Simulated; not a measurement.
# Yb4Co8, PBE: a self-consistent calculation at fixed positions

Program: an electronic-structure code (development build), plane waves with its own PAW datasets. The cell is disordered. It was generated, and needn't be a real material.

## Input

Lengths are in Å, energies in eV and positions fractional. Keys for the starting density, mixing and convergence are left out.

```yaml
crystal:
  lattice:
    - [5.105807, -1.735987, 0.857929]
    - [-0.730251, 6.08489, -0.578314]
    - [-1.280542, 1.624751, 5.783401]
  atoms:
    - { symbol: Yb, position: [0.397233, 0.664491, 0.140765] }
    - { symbol: Yb, position: [0.59933, 0.705031, 0.699297] }
    - { symbol: Yb, position: [0.801767, 0.157425, 0.203845] }
    - { symbol: Yb, position: [0.059935, 0.829944, 0.353885] }
    - { symbol: Co, position: [0.520439, 0.087747, 0.537307] }
    - { symbol: Co, position: [0.077753, 0.487875, 0.655208] }
    - { symbol: Co, position: [0.901306, 0.599741, 0.021519] }
    - { symbol: Co, position: [0.373399, 0.239365, 0.129097] }
    - { symbol: Co, position: [0.927009, 0.107816, 0.831696] }
    - { symbol: Co, position: [0.150167, 0.901308, 0.762739] }
    - { symbol: Co, position: [0.670765, 0.31331, 0.807075] }
    - { symbol: Co, position: [0.313231, 0.337668, 0.494515] }
kpoints:
  mp_grid: { grid: [4, 4, 3], shift: [0.0, 0.0, 0.0] }
magnetization:
  spin_polarized: false
scf:
  occupations: { method: fermi_dirac }
  lower_state_search: "off"
hamiltonian:
  pseudopotentials: { kind: paw }
  xc: pbe
basis:
  ecutwfc: 420
```

## Result

- Free energy: -96181.8870 eV per cell, -8015.1573 eV per atom (its zero depends on the PAW datasets)
- Energy extrapolated to zero smearing: -96181.3598 eV per cell
- Valence electrons: 232
- k-points at the start of the run: 26
- Spin: not polarised

Electrons near each atom are the smooth valence density's integral over a sphere (radii in Å: Yb 1.40, Co 1.39). The spheres may overlap, only waves up to 11 Å⁻¹ are summed, and the values aren't ionic charges.

| Atom | Electrons |
|---|---|
| Yb 1 | 22.36 |
| Yb 2 | 22.58 |
| Yb 3 | 22.51 |
| Yb 4 | 22.52 |
| Co 5 | 17.09 |
| Co 6 | 16.99 |
| Co 7 | 17.06 |
| Co 8 | 16.74 |
| Co 9 | 17.01 |
| Co 10 | 16.97 |
| Co 11 | 17.27 |
| Co 12 | 16.92 |

Long-wave Fourier components of the smooth valence density, as the integral over the cell of the density times exp(-iG·r), in electrons:

| h k l | d, Å | Re | Im |
|---|---|---|---|
| 0 0 1 | 6.013 | 1.05 | 12.7 |
| 0 1 0 | 5.459 | 1.83 | -4.62 |
| 1 0 0 | 4.898 | 2.08 | -1.90 |
| 1 -1 0 | 4.801 | -5.45 | -5.91 |
| 0 1 1 | 4.401 | -12.1 | -6.75 |
| 1 -1 -1 | 4.151 | -5.41 | 1.45 |
| 1 0 -1 | 3.894 | 22.5 | 18.0 |
| 0 1 -1 | 3.758 | -7.64 | 6.42 |
| 1 0 1 | 3.708 | -7.06 | 24.5 |
| 1 -1 1 | 3.450 | -1.67 | 5.30 |
| 1 1 0 | 3.056 | 24.5 | 19.2 |
| 0 0 2 | 3.007 | -32.3 | -30.5 |
| 1 -2 0 | 2.986 | -5.80 | -23.0 |
| 1 -2 -1 | 2.920 | 6.21 | 9.57 |

This state isn't known to be the ground state. Spin polarisation was switched off, and a magnetic state may lie much lower.
